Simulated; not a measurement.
# SeCs2Cl6, a composed functional: a self-consistent calculation at fixed positions

Program: an electronic-structure code (development build), plane waves with its own PAW datasets. The cell is strained, with displaced atoms. It was generated, and needn't be a real material.

## Input

Lengths are in Å, energies in eV and positions fractional. Keys for the starting density, mixing and convergence are left out.

```yaml
crystal:
  lattice:
    - [0.042797, 5.272897, 5.294488]
    - [5.246288, 0.062389, 5.274895]
    - [5.253214, 5.260232, 0.055462]
  atoms:
    - { symbol: Se, position: [0.995127, 0.003851, 0.989171] }
    - { symbol: Cs, position: [0.243145, 0.251951, 0.262231] }
    - { symbol: Cs, position: [0.757416, 0.749172, 0.739009] }
    - { symbol: Cl, position: [0.756748, 0.226643, 0.245883] }
    - { symbol: Cl, position: [0.227926, 0.764255, 0.243207] }
    - { symbol: Cl, position: [0.221108, 0.76665, 0.78256] }
    - { symbol: Cl, position: [0.752024, 0.237713, 0.762534] }
    - { symbol: Cl, position: [0.232118, 0.250936, 0.748337] }
    - { symbol: Cl, position: [0.740904, 0.795117, 0.238392] }
kpoints:
  mp_grid: { grid: [3, 3, 3], shift: [0.5, 0.5, 0.5] }
magnetization:
  spin_polarized: false
scf:
  occupations: { method: fermi_dirac }
  lower_state_search: "off"
hamiltonian:
  pseudopotentials: { kind: paw }
  xc: { exchange: rpw86, correlation: lda }
basis:
  ecutwfc: 420
```

## Result

- Free energy: -23808.7263 eV per cell, -2645.4140 eV per atom (its zero depends on the PAW datasets)
- Energy extrapolated to zero smearing: -23808.7263 eV per cell
- Valence electrons: 76
- k-points at the start of the run: 14
- Spin: not polarised

Electrons near each atom are the smooth valence density's integral over a sphere (radii in Å: Se 1.40, Cs 1.40, Cl 1.28). The spheres may overlap, only waves up to 11 Å⁻¹ are summed, and the values aren't ionic charges.

| Atom | Electrons |
|---|---|
| Se 1 | 14.67 |
| Cs 2 | 6.66 |
| Cs 3 | 6.66 |
| Cl 4 | 6.19 |
| Cl 5 | 6.16 |
| Cl 6 | 6.21 |
| Cl 7 | 6.17 |
| Cl 8 | 6.16 |
| Cl 9 | 6.18 |

Long-wave Fourier components of the smooth valence density, as the integral over the cell of the density times exp(-iG·r), in electrons:

| h k l | d, Å | Re | Im |
|---|---|---|---|
| 1 1 1 | 6.113 | 18.3 | 0.90 |
| 1 0 0 | 6.046 | 17.1 | 0.63 |
| 0 0 1 | 6.027 | 15.5 | 0.74 |
| 0 1 0 | 6.016 | 18.0 | -0.62 |
| 1 1 0 | 5.256 | 12.9 | 2.47 |
| 1 0 1 | 5.235 | 12.7 | 2.09 |
| 0 1 1 | 5.228 | 13.0 | 0.01 |
| 2 1 1 | 3.736 | 11.5 | 0.28 |
| 1 2 1 | 3.719 | 12.0 | 1.99 |
| 1 1 2 | 3.717 | 11.4 | 2.37 |
| 1 0 -1 | 3.694 | 11.5 | -1.48 |
| 0 1 -1 | 3.683 | 11.5 | 1.41 |
| 1 -1 0 | 3.682 | 11.3 | 1.64 |
| 2 2 1 | 3.188 | 10.1 | 1.19 |

This state isn't known to be the ground state.
